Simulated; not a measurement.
# In4Zn2S8, PBE: a self-consistent calculation at fixed positions

Program: an electronic-structure code (development build), plane waves with its own PAW datasets. The cell matches entry 1527302 of the Crystallography Open Database, at 1.047 times its volume per atom.

## Input

Lengths are in Å, energies in eV and positions fractional. Keys for the starting density, mixing and convergence are left out.

```yaml
crystal:
  lattice:
    - [3.908951, 0.0, 0.0]
    - [-1.954476, 3.385253, 0.0]
    - [0.0, 0.0, 25.0579]
  atoms:
    - { symbol: In, position: [0.3333, 0.6667, 0.094] }
    - { symbol: In, position: [0.6666, 0.3333, 0.594] }
    - { symbol: Zn, position: [0.0, 0.0, 0.406] }
    - { symbol: Zn, position: [0.0, 0.0, 0.906] }
    - { symbol: In, position: [0.6667, 0.3333, 0.25] }
    - { symbol: In, position: [0.3334, 0.6667, 0.75] }
    - { symbol: S, position: [0.6667, 0.3333, 0.438] }
    - { symbol: S, position: [0.3334, 0.6667, 0.938] }
    - { symbol: S, position: [0.0, 0.0, 0.0625] }
    - { symbol: S, position: [0.0, 0.0, 0.5625] }
    - { symbol: S, position: [0.3333, 0.6667, 0.194] }
    - { symbol: S, position: [0.6666, 0.3333, 0.694] }
    - { symbol: S, position: [0.0, 0.0, 0.306] }
    - { symbol: S, position: [0.0, 0.0, 0.806] }
kpoints:
  mp_grid: { grid: [5, 5, 1], shift: [0.0, 0.0, 0.0] }
magnetization:
  spin_polarized: false
scf:
  occupations: { method: fermi_dirac }
  lower_state_search: "off"
hamiltonian:
  pseudopotentials: { kind: paw }
  xc: pbe
basis:
  ecutwfc: 420
```

## Result

- Free energy: -36253.2678 eV per cell, -2589.5191 eV per atom (its zero depends on the PAW datasets)
- Energy extrapolated to zero smearing: -36253.2509 eV per cell
- Valence electrons: 124
- k-points at the start of the run: 9
- Spin: not polarised

Electrons near each atom are the smooth valence density's integral over a sphere (radii in Å: In 1.40, Zn 1.40, S 1.32). The spheres may overlap, only waves up to 11 Å⁻¹ are summed, and the values aren't ionic charges.

| Atom | Electrons |
|---|---|
| In 1 | 11.65 |
| In 2 | 11.65 |
| Zn 3 | 11.20 |
| Zn 4 | 11.20 |
| In 5 | 11.37 |
| In 6 | 11.37 |
| S 7 | 5.29 |
| S 8 | 5.29 |
| S 9 | 5.47 |
| S 10 | 5.47 |
| S 11 | 5.36 |
| S 12 | 5.36 |
| S 13 | 5.29 |
| S 14 | 5.29 |

Long-wave Fourier components of the smooth valence density, as its integral over the cell times exp(-iG·r), in electrons:

| h k l | d, Å | Re | Im |
|---|---|---|---|
| 0 0 2 | 12.529 | -7.76 | -1.27 |
| 0 0 4 | 6.264 | -5.50 | 0.00 |
| 0 0 6 | 4.176 | -56.8 | 0.17 |
| 0 1 0 | 3.385 | 7.71 | 0.00 |
| 1 0 0 | 3.385 | 7.70 | 0.00 |
| 1 -1 0 | 3.385 | 7.70 | 0.00 |
| 0 1 1 | 3.355 | -3.26 | 18.8 |
| 0 1 -1 | 3.355 | 3.26 | 18.8 |
| 1 0 1 | 3.355 | 3.26 | -18.8 |
| 1 0 -1 | 3.355 | -3.25 | -18.8 |
| 1 -1 1 | 3.355 | -3.26 | 18.8 |
| 1 -1 -1 | 3.355 | 3.25 | 18.8 |
| 0 1 2 | 3.268 | 11.4 | 23.0 |
| 0 1 -2 | 3.268 | 11.4 | -23.0 |

This state isn't known to be the ground state.
